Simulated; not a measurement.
# VCaC6, r2SCAN: a self-consistent calculation at fixed positions

Program: an electronic-structure code (development build), plane waves with its own PAW datasets. The cell is a known structure type with other elements put in, then strained and with its atoms displaced. It was generated, and needn't be a real material.

## Input

Lengths are in Å, energies in eV and positions fractional. Keys for the starting density, mixing and convergence are left out.

```yaml
crystal:
  lattice:
    - [2.543794, 4.289562, 0.026267]
    - [-2.565036, 4.301827, 0.043519]
    - [-0.008172, -2.828174, 4.478734]
  atoms:
    - { symbol: V, position: [0.993531, 0.003092, 0.990548] }
    - { symbol: Ca, position: [0.505548, 0.496766, 0.508805] }
    - { symbol: C, position: [0.217578, 0.612951, 0.773638] }
    - { symbol: C, position: [0.907378, 0.22404, 0.77445] }
    - { symbol: C, position: [0.62417, 0.923547, 0.774503] }
    - { symbol: C, position: [0.792184, 0.374845, 0.233305] }
    - { symbol: C, position: [0.072062, 0.774739, 0.218159] }
    - { symbol: C, position: [0.377845, 0.07341, 0.221599] }
kpoints:
  mp_grid: { grid: [4, 4, 4], shift: [0.5, 0.5, 0.0] }
magnetization:
  spin_polarized: false
scf:
  occupations: { method: fermi_dirac }
  lower_state_search: "off"
hamiltonian:
  pseudopotentials: { kind: paw }
  xc: r2scan
basis:
  ecutwfc: 500
```

## Result

- Free energy: -6221.0056 eV per cell, -777.6257 eV per atom (its zero depends on the PAW datasets)
- Energy extrapolated to zero smearing: -6220.9408 eV per cell
- Valence electrons: 47
- k-points at the start of the run: 32
- Spin: not polarised

Electrons near each atom are the smooth valence density's integral over a sphere (radii in Å: V 1.40, Ca 1.40, C 1.06). The spheres may overlap, only waves up to 11 Å⁻¹ are summed, and the values aren't ionic charges.

| Atom | Electrons |
|---|---|
| V 1 | 14.99 |
| Ca 2 | 9.39 |
| C 3 | 3.38 |
| C 4 | 3.59 |
| C 5 | 3.45 |
| C 6 | 3.39 |
| C 7 | 3.39 |
| C 8 | 3.38 |

Long-wave Fourier components of the smooth valence density, as its integral over the cell times exp(-iG·r), in electrons:

| h k l | d, Å | Re | Im |
|---|---|---|---|
| 0 0 1 | 4.502 | 5.75 | 1.10 |
| 0 1 0 | 4.201 | 4.86 | -0.49 |
| 1 0 0 | 4.171 | 5.21 | 1.00 |
| 1 1 -1 | 4.074 | 5.28 | -0.71 |
| 1 0 -1 | 3.672 | 17.7 | 0.06 |
| 0 1 -1 | 3.663 | 17.3 | -0.01 |
| 1 1 0 | 3.651 | 17.0 | 0.32 |
| 0 1 1 | 2.697 | 12.8 | 0.16 |
| 1 0 1 | 2.678 | 12.3 | 0.00 |
| 1 1 -2 | 2.634 | 12.2 | -0.43 |
| 1 -1 0 | 2.554 | 6.92 | 0.37 |
| 1 2 -1 | 2.503 | 6.46 | -0.33 |
| 2 1 -1 | 2.493 | 8.08 | -0.02 |
| 1 1 1 | 2.303 | 1.36 | 1.11 |

This state isn't known to be the ground state.
